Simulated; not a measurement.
# Mo6S8, r2SCAN: a self-consistent calculation at fixed positions

Program: an electronic-structure code (development build), plane waves with its own PAW datasets. The cell matches entry 1539033 of the Crystallography Open Database, at 0.985 times its volume per atom.

## Input

Lengths are in Å, energies in eV and positions fractional. Keys for the starting density, mixing and convergence are left out.

```yaml
crystal:
  lattice:
    - [4.57701644, 2.64254044, 3.60854961]
    - [-4.57701644, 2.64254044, 3.60854961]
    - [0.0, -5.28508088, 3.60854961]
  atoms:
    - { symbol: Mo, position: [0.2129, 0.4055, 0.5504] }
    - { symbol: Mo, position: [0.5504, 0.2129, 0.4055] }
    - { symbol: Mo, position: [0.4055, 0.5504, 0.2129] }
    - { symbol: Mo, position: [0.7871, 0.5945, 0.4496] }
    - { symbol: Mo, position: [0.4496, 0.7871, 0.5945] }
    - { symbol: Mo, position: [0.5945, 0.4496, 0.7871] }
    - { symbol: S, position: [0.21711, 0.21711, 0.21711] }
    - { symbol: S, position: [0.78289, 0.78289, 0.78289] }
    - { symbol: S, position: [0.3869, 0.1318, 0.7368] }
    - { symbol: S, position: [0.7368, 0.3869, 0.1318] }
    - { symbol: S, position: [0.1318, 0.7368, 0.3869] }
    - { symbol: S, position: [0.6131, 0.8682, 0.2632] }
    - { symbol: S, position: [0.2632, 0.6131, 0.8682] }
    - { symbol: S, position: [0.8682, 0.2632, 0.6131] }
kpoints:
  mp_grid: { grid: [3, 3, 3], shift: [0.0, 0.0, 0.0] }
magnetization:
  spin_polarized: false
scf:
  occupations: { method: fermi_dirac }
  lower_state_search: "off"
hamiltonian:
  pseudopotentials: { kind: paw }
  xc: r2scan
basis:
  ecutwfc: 500
```

## Result

- Free energy: -37063.2066 eV per cell, -2647.3719 eV per atom (its zero depends on the PAW datasets)
- Energy extrapolated to zero smearing: -37063.0818 eV per cell
- Valence electrons: 132
- k-points at the start of the run: 6
- Spin: not polarised

Electrons near each atom are the smooth valence density's integral over a sphere (radii in Å: Mo 1.40, S 1.32). The spheres may overlap, only waves up to 11 Å⁻¹ are summed, and the values aren't ionic charges.

| Atom | Electrons |
|---|---|
| Mo 1 | 13.00 |
| Mo 2 | 13.00 |
| Mo 3 | 13.00 |
| Mo 4 | 13.00 |
| Mo 5 | 13.00 |
| Mo 6 | 13.00 |
| S 7 | 5.46 |
| S 8 | 5.46 |
| S 9 | 5.60 |
| S 10 | 5.60 |
| S 11 | 5.60 |
| S 12 | 5.60 |
| S 13 | 5.60 |
| S 14 | 5.60 |

Long-wave Fourier components of the smooth valence density, as its integral over the cell times exp(-iG·r), in electrons:

| h k l | d, Å | Re | Im |
|---|---|---|---|
| 0 1 0 | 6.396 | -36.9 | 0.00 |
| 1 0 0 | 6.396 | -36.9 | 0.00 |
| 0 0 1 | 6.396 | -36.9 | 0.00 |
| 0 1 -1 | 4.577 | 6.26 | 0.00 |
| 1 0 -1 | 4.577 | 6.26 | 0.00 |
| 1 -1 0 | 4.577 | 6.26 | 0.00 |
| 1 1 0 | 4.470 | 2.24 | 0.00 |
| 0 1 1 | 4.470 | 2.24 | 0.00 |
| 1 0 1 | 4.470 | 2.24 | 0.00 |
| 1 1 -1 | 3.722 | 7.14 | 0.00 |
| 1 -1 1 | 3.722 | 7.14 | 0.00 |
| 1 -1 -1 | 3.722 | 7.14 | 0.00 |
| 1 1 1 | 3.608 | 21.8 | 0.00 |
| 0 2 0 | 3.198 | -5.84 | 0.00 |

This state isn't known to be the ground state.
